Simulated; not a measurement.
# Br6Rb2Er, PBE +U: a self-consistent calculation at fixed positions

Program: an electronic-structure code (development build), plane waves with its own PAW datasets. The cell is a known structure type with other elements put in, then strained and with its atoms displaced. It was generated, and needn't be a real material.

## Input

Lengths are in Å, energies in eV and positions fractional. Keys for the starting density, mixing and convergence are left out.

```yaml
crystal:
  lattice:
    - [-0.02782, 5.26019, 5.338958]
    - [5.482667, -0.21231, 5.523448]
    - [5.291586, 5.253598, -0.021228]
  atoms:
    - { symbol: Br, position: [0.738453, 0.256654, 0.252099] }
    - { symbol: Br, position: [0.251433, 0.755474, 0.253129] }
    - { symbol: Br, position: [0.245163, 0.761565, 0.720965] }
    - { symbol: Br, position: [0.749102, 0.235056, 0.787405] }
    - { symbol: Br, position: [0.225468, 0.229057, 0.78879] }
    - { symbol: Br, position: [0.757207, 0.763945, 0.226983] }
    - { symbol: Rb, position: [0.266278, 0.238016, 0.255109] }
    - { symbol: Rb, position: [0.749149, 0.735642, 0.728435] }
    - { symbol: Er, position: [0.96211, 0.014853, 0.0115] }
kpoints:
  mp_grid: { grid: [3, 3, 3], shift: [0.0, 0.0, 0.0] }
magnetization:
  spin_polarized: false
scf:
  occupations: { method: fermi_dirac, width: 0.0535 }
hamiltonian:
  pseudopotentials: { kind: paw }
  xc: pbe
  hubbard:
    projectors: all-electron-ortho-atomic
    sites: [{ species: Er, l: f, u_eff: 7.41 }]
basis:
  ecutwfc: 420
```

## Result

- Free energy: -35328.8557 eV per cell, -3925.4284 eV per atom (its zero depends on the PAW datasets)
- Energy extrapolated to zero smearing: -35328.8107 eV per cell
- Valence electrons: 82
- k-points at the start of the run: 14
- Spin: not polarised

Electrons near each atom are the smooth valence density's integral over a sphere (radii in Å: Br 1.40, Rb 1.40, Er 1.40). The spheres may overlap, only waves up to 11 Å⁻¹ are summed, and the values aren't ionic charges.

| Atom | Electrons |
|---|---|
| Br 1 | 6.09 |
| Br 2 | 5.99 |
| Br 3 | 5.99 |
| Br 4 | 6.23 |
| Br 5 | 6.08 |
| Br 6 | 6.13 |
| Rb 7 | 7.43 |
| Rb 8 | 7.43 |
| Er 9 | 20.37 |

Eigenvalues of the Hubbard occupation matrices (for one spin):

- Er 9 4f: 0.01 0.76 0.99 1.00 1.00 1.00 1.00

Long-wave Fourier components of the smooth valence density, as its integral over the cell times exp(-iG·r), in electrons:

| h k l | d, Å | Re | Im |
|---|---|---|---|
| 0 1 0 | 6.464 | 21.6 | -1.80 |
| 1 0 0 | 6.178 | 18.9 | 4.65 |
| 0 0 1 | 6.166 | 20.5 | -1.82 |
| 1 1 1 | 6.133 | 21.3 | 1.48 |
| 1 1 0 | 5.437 | 16.3 | 1.70 |
| 0 1 1 | 5.396 | 16.0 | -6.56 |
| 1 0 1 | 5.357 | 16.0 | 5.96 |
| 0 1 -1 | 3.889 | 19.7 | -3.05 |
| 1 2 1 | 3.887 | 19.0 | 0.31 |
| 1 -1 0 | 3.880 | 18.3 | 3.67 |
| 1 0 -1 | 3.776 | 18.4 | 4.47 |
| 2 1 1 | 3.747 | 18.0 | 6.62 |
| 1 1 2 | 3.728 | 18.8 | 1.72 |
| 1 2 0 | 3.346 | 15.2 | 0.57 |

This state isn't known to be the ground state.
